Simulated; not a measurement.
# Ag2Cl8Pd2, PBE: a self-consistent calculation at fixed positions

Program: an electronic-structure code (development build), plane waves with its own PAW datasets. The cell is a known structure type with other elements put in, then strained and with its atoms displaced. It was generated, and needn't be a real material.

## Input

Lengths are in Å, energies in eV and positions fractional. Keys for the starting density, mixing and convergence are left out.

```yaml
crystal:
  lattice:
    - [-0.038807, 6.889405, -0.03303]
    - [6.88019, -0.038807, 0.033932]
    - [3.389002, 3.456146, -6.459979]
  atoms:
    - { symbol: Ag, position: [0.254829, 0.24857, 0.51479] }
    - { symbol: Ag, position: [0.764254, 0.731525, 0.482113] }
    - { symbol: Cl, position: [0.565523, 0.071583, 0.206302] }
    - { symbol: Cl, position: [0.062064, 0.220798, 0.233896] }
    - { symbol: Cl, position: [0.191085, 0.690842, 0.260852] }
    - { symbol: Cl, position: [0.685948, 0.545194, 0.249175] }
    - { symbol: Cl, position: [0.949651, 0.795042, 0.753912] }
    - { symbol: Cl, position: [0.439501, 0.944099, 0.777325] }
    - { symbol: Cl, position: [0.294847, 0.437484, 0.758325] }
    - { symbol: Cl, position: [0.790415, 0.280337, 0.761337] }
    - { symbol: Pd, position: [0.493979, 0.008887, 0.993972] }
    - { symbol: Pd, position: [0.007265, 0.511472, 0.972564] }
kpoints:
  mp_grid: { grid: [3, 3, 3], shift: [0.5, 0.5, 0.0] }
magnetization:
  spin_polarized: false
scf:
  occupations: { method: fermi_dirac }
  lower_state_search: "off"
hamiltonian:
  pseudopotentials: { kind: paw }
  xc: pbe
basis:
  ecutwfc: 420
```

## Result

- Free energy: -37765.7990 eV per cell, -3147.1499 eV per atom (its zero depends on the PAW datasets)
- Energy extrapolated to zero smearing: -37765.5772 eV per cell
- Valence electrons: 130
- k-points at the start of the run: 14
- Spin: not polarised

Electrons near each atom are the smooth valence density's integral over a sphere (radii in Å: Ag 1.40, Cl 1.28, Pd 1.40). The spheres may overlap, only waves up to 11 Å⁻¹ are summed, and the values aren't ionic charges.

| Atom | Electrons |
|---|---|
| Ag 1 | 17.67 |
| Ag 2 | 17.67 |
| Cl 3 | 6.25 |
| Cl 4 | 6.12 |
| Cl 5 | 6.13 |
| Cl 6 | 6.12 |
| Cl 7 | 6.21 |
| Cl 8 | 6.27 |
| Cl 9 | 6.21 |
| Cl 10 | 6.23 |
| Pd 11 | 17.58 |
| Pd 12 | 17.29 |

Long-wave Fourier components of the smooth valence density, as its integral over the cell times exp(-iG·r), in electrons:

| h k l | d, Å | Re | Im |
|---|---|---|---|
| 0 0 1 | 6.460 | 1.71 | 3.11 |
| 1 0 1 | 6.103 | 0.77 | 1.27 |
| 0 1 0 | 6.097 | -2.63 | -1.44 |
| 1 0 0 | 6.055 | 0.87 | -1.65 |
| 0 1 1 | 6.048 | 6.89 | -1.00 |
| 1 -1 0 | 4.895 | -7.03 | -5.57 |
| 1 1 1 | 4.841 | -7.77 | -0.79 |
| 1 -1 1 | 3.928 | -57.3 | -0.79 |
| 1 -1 -1 | 3.876 | -56.9 | 5.50 |
| 1 1 0 | 3.874 | -55.9 | 3.40 |
| 1 1 2 | 3.873 | -54.5 | -4.18 |
| 1 0 2 | 3.667 | -4.63 | 3.29 |
| 0 1 -1 | 3.667 | 1.18 | -1.01 |
| 1 0 -1 | 3.636 | -5.59 | -2.13 |

This state isn't known to be the ground state.
